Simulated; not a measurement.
# Ta2V4, a composed functional: a self-consistent calculation at fixed positions

Program: an electronic-structure code (development build), plane waves with its own PAW datasets. The cell is strained, with displaced atoms. It was generated, and needn't be a real material.

## Input

Lengths are in Å, energies in eV and positions fractional. Keys for the starting density, mixing and convergence are left out.

```yaml
crystal:
  lattice:
    - [-0.052591, 3.660361, 3.551853]
    - [3.698534, -0.085952, 3.585214]
    - [3.59742, 3.592607, 0.015163]
  atoms:
    - { symbol: Ta, position: [0.012907, 0.006282, 0.973371] }
    - { symbol: Ta, position: [0.249468, 0.242496, 0.269279] }
    - { symbol: V, position: [0.609674, 0.625882, 0.650995] }
    - { symbol: V, position: [0.136284, 0.611478, 0.617909] }
    - { symbol: V, position: [0.640312, 0.622104, 0.101824] }
    - { symbol: V, position: [0.634669, 0.131725, 0.614953] }
kpoints:
  mp_grid: { grid: [4, 4, 4], shift: [0.0, 0.5, 0.5] }
magnetization:
  spin_polarized: false
scf:
  occupations: { method: fermi_dirac }
  lower_state_search: "off"
hamiltonian:
  pseudopotentials: { kind: paw }
  xc: { exchange: rpbe, correlation: pbe }
basis:
  ecutwfc: 420
```

## Result

- Free energy: -31557.3409 eV per cell, -5259.5568 eV per atom (its zero depends on the PAW datasets)
- Energy extrapolated to zero smearing: -31557.2239 eV per cell
- Valence electrons: 78
- k-points at the start of the run: 32
- Spin: not polarised

Electrons near each atom are the smooth valence density's integral over a sphere (radii in Å: Ta 1.40, V 1.40). The spheres may overlap, only waves up to 11 Å⁻¹ are summed, and the values aren't ionic charges.

| Atom | Electrons |
|---|---|
| Ta 1 | 11.04 |
| Ta 2 | 11.04 |
| V 3 | 12.51 |
| V 4 | 12.46 |
| V 5 | 12.50 |
| V 6 | 12.44 |

Long-wave Fourier components of the smooth valence density, as its integral over the cell times exp(-iG·r), in electrons:

| h k l | d, Å | Re | Im |
|---|---|---|---|
| 0 1 0 | 4.279 | -6.02 | 4.05 |
| 1 0 0 | 4.226 | -5.46 | 4.57 |
| 1 1 1 | 4.149 | -3.65 | -6.18 |
| 0 0 1 | 4.126 | -5.15 | 8.40 |
| 0 1 1 | 3.672 | -2.20 | 1.73 |
| 1 0 1 | 3.667 | -0.82 | 1.67 |
| 1 1 0 | 3.561 | 0.90 | -1.34 |
| 1 -1 0 | 2.651 | 11.1 | 0.74 |
| 1 2 1 | 2.573 | 10.5 | 2.79 |
| 0 1 -1 | 2.561 | 10.3 | 2.96 |
| 2 1 1 | 2.549 | 10.4 | -1.54 |
| 1 1 2 | 2.542 | 10.5 | 1.18 |
| 1 0 -1 | 2.539 | 10.1 | 2.92 |
| 0 2 1 | 2.243 | 14.1 | 12.8 |

This state isn't known to be the ground state.
